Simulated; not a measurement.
# Zn15NSb16, a composed functional: a self-consistent calculation at fixed positions

Program: an electronic-structure code (development build), plane waves with its own PAW datasets. The cell is a crystal's, with a point defect. It was generated, and needn't be a real material.

## Input

Lengths are in Å, energies in eV and positions fractional. Keys for the starting density, mixing and convergence are left out.

```yaml
crystal:
  lattice:
    - [6.42776, -0.029811, -8.226977]
    - [-0.007237, 7.780158, 0.022892]
    - [6.373364, 0.018184, 8.185296]
  atoms:
    - { symbol: Zn, position: [0.306479, 0.092769, 0.154829] }
    - { symbol: Zn, position: [0.808578, 0.100339, 0.659369] }
    - { symbol: Zn, position: [0.321934, 0.865606, 0.689848] }
    - { symbol: Zn, position: [0.848188, 0.923456, 0.207616] }
    - { symbol: Zn, position: [0.392723, 0.412993, 0.537958] }
    - { symbol: Zn, position: [0.867089, 0.349857, 0.031317] }
    - { symbol: Zn, position: [0.466204, 0.585036, 0.097394] }
    - { symbol: Zn, position: [0.985712, 0.601924, 0.614334] }
    - { symbol: "N", position: [0.182067, 0.889049, 0.326394] }
    - { symbol: Zn, position: [0.730609, 0.862797, 0.856532] }
    - { symbol: Zn, position: [0.137464, 0.07571, 0.772609] }
    - { symbol: Zn, position: [0.648539, 0.1197, 0.273703] }
    - { symbol: Zn, position: [0.070753, 0.603981, 0.954613] }
    - { symbol: Zn, position: [0.5843, 0.629453, 0.484795] }
    - { symbol: Zn, position: [0.045606, 0.394693, 0.409124] }
    - { symbol: Zn, position: [0.565723, 0.355166, 0.93612] }
    - { symbol: Sb, position: [0.982572, 0.082186, 0.106212] }
    - { symbol: Sb, position: [0.530108, 0.055563, 0.648908] }
    - { symbol: Sb, position: [0.400491, 0.915603, 0.983073] }
    - { symbol: Sb, position: [0.864684, 0.919712, 0.496804] }
    - { symbol: Sb, position: [0.391043, 0.416844, 0.290169] }
    - { symbol: Sb, position: [0.85044, 0.408413, 0.768842] }
    - { symbol: Sb, position: [0.216121, 0.590198, 0.615378] }
    - { symbol: Sb, position: [0.772191, 0.575308, 0.117553] }
    - { symbol: Sb, position: [0.480852, 0.932974, 0.371644] }
    - { symbol: Sb, position: [0.964261, 0.931862, 0.870177] }
    - { symbol: Sb, position: [0.12458, 0.09836, 0.52199] }
    - { symbol: Sb, position: [0.650637, 0.068438, 0.017555] }
    - { symbol: Sb, position: [0.140605, 0.625144, 0.233985] }
    - { symbol: Sb, position: [0.637833, 0.571726, 0.762622] }
    - { symbol: Sb, position: [0.309433, 0.404152, 0.918385] }
    - { symbol: Sb, position: [0.762304, 0.384094, 0.347931] }
kpoints:
  mp_grid: { grid: [2, 3, 2], shift: [0.0, 0.0, 0.5] }
magnetization:
  spin_polarized: false
scf:
  occupations: { method: fermi_dirac, width: 0.0313 }
  lower_state_search: "off"
hamiltonian:
  pseudopotentials: { kind: paw }
  xc: { exchange: { pbe: 0.88, rpbe: 0.12 }, correlation: pbesol }
basis:
  ecutwfc: 420
```

## Result

- Free energy: -154178.4572 eV per cell, -4818.0768 eV per atom (its zero depends on the PAW datasets)
- Energy extrapolated to zero smearing: -154178.4391 eV per cell
- Valence electrons: 425
- k-points at the start of the run: 6
- Spin: not polarised

Electrons near each atom are the smooth valence density's integral over a sphere (radii in Å: Zn 1.40, N 1.02, Sb 1.40). The spheres may overlap, only waves up to 11 Å⁻¹ are summed, and the values aren't ionic charges.

| Atom | Electrons |
|---|---|
| Zn 1 | 11.01 |
| Zn 2 | 11.38 |
| Zn 3 | 11.22 |
| Zn 4 | 11.35 |
| Zn 5 | 11.15 |
| Zn 6 | 11.59 |
| Zn 7 | 11.17 |
| Zn 8 | 11.18 |
| N 9 | 4.35 |
| Zn 10 | 11.40 |
| Zn 11 | 11.18 |
| Zn 12 | 11.37 |
| Zn 13 | 10.98 |
| Zn 14 | 11.02 |
| Zn 15 | 11.11 |
| Zn 16 | 11.32 |
| Sb 17 | 13.33 |
| Sb 18 | 13.03 |
| Sb 19 | 13.09 |
| Sb 20 | 13.13 |
| Sb 21 | 13.12 |
| Sb 22 | 13.26 |
| Sb 23 | 13.27 |
| Sb 24 | 13.22 |
| Sb 25 | 13.03 |
| Sb 26 | 13.33 |
| Sb 27 | 13.06 |
| Sb 28 | 13.31 |
| Sb 29 | 12.99 |
| Sb 30 | 13.28 |
| Sb 31 | 13.06 |
| Sb 32 | 13.13 |

Long-wave Fourier components of the smooth valence density, as its integral over the cell times exp(-iG·r), in electrons:

| h k l | d, Å | Re | Im |
|---|---|---|---|
| 1 0 0 | 10.126 | 0.48 | 21.6 |
| 0 0 1 | 10.062 | 12.5 | 6.31 |
| 1 0 -1 | 8.206 | -2.99 | 9.16 |
| 0 1 0 | 7.780 | 4.27 | -5.90 |
| 1 0 1 | 6.400 | -3.97 | 28.3 |
| 1 -1 0 | 6.184 | -4.70 | 8.02 |
| 0 1 1 | 6.161 | -8.57 | 0.23 |
| 1 1 0 | 6.154 | 16.3 | 13.2 |
| 0 1 -1 | 6.148 | 14.9 | -10.0 |
| 1 -1 -1 | 5.662 | -4.19 | -19.8 |
| 1 1 -1 | 5.629 | -4.49 | 0.52 |
| 2 0 0 | 5.063 | 0.33 | 16.2 |
| 2 0 -1 | 5.042 | -14.7 | 18.6 |
| 0 0 2 | 5.031 | 8.74 | -12.2 |

This state isn't known to be the ground state.
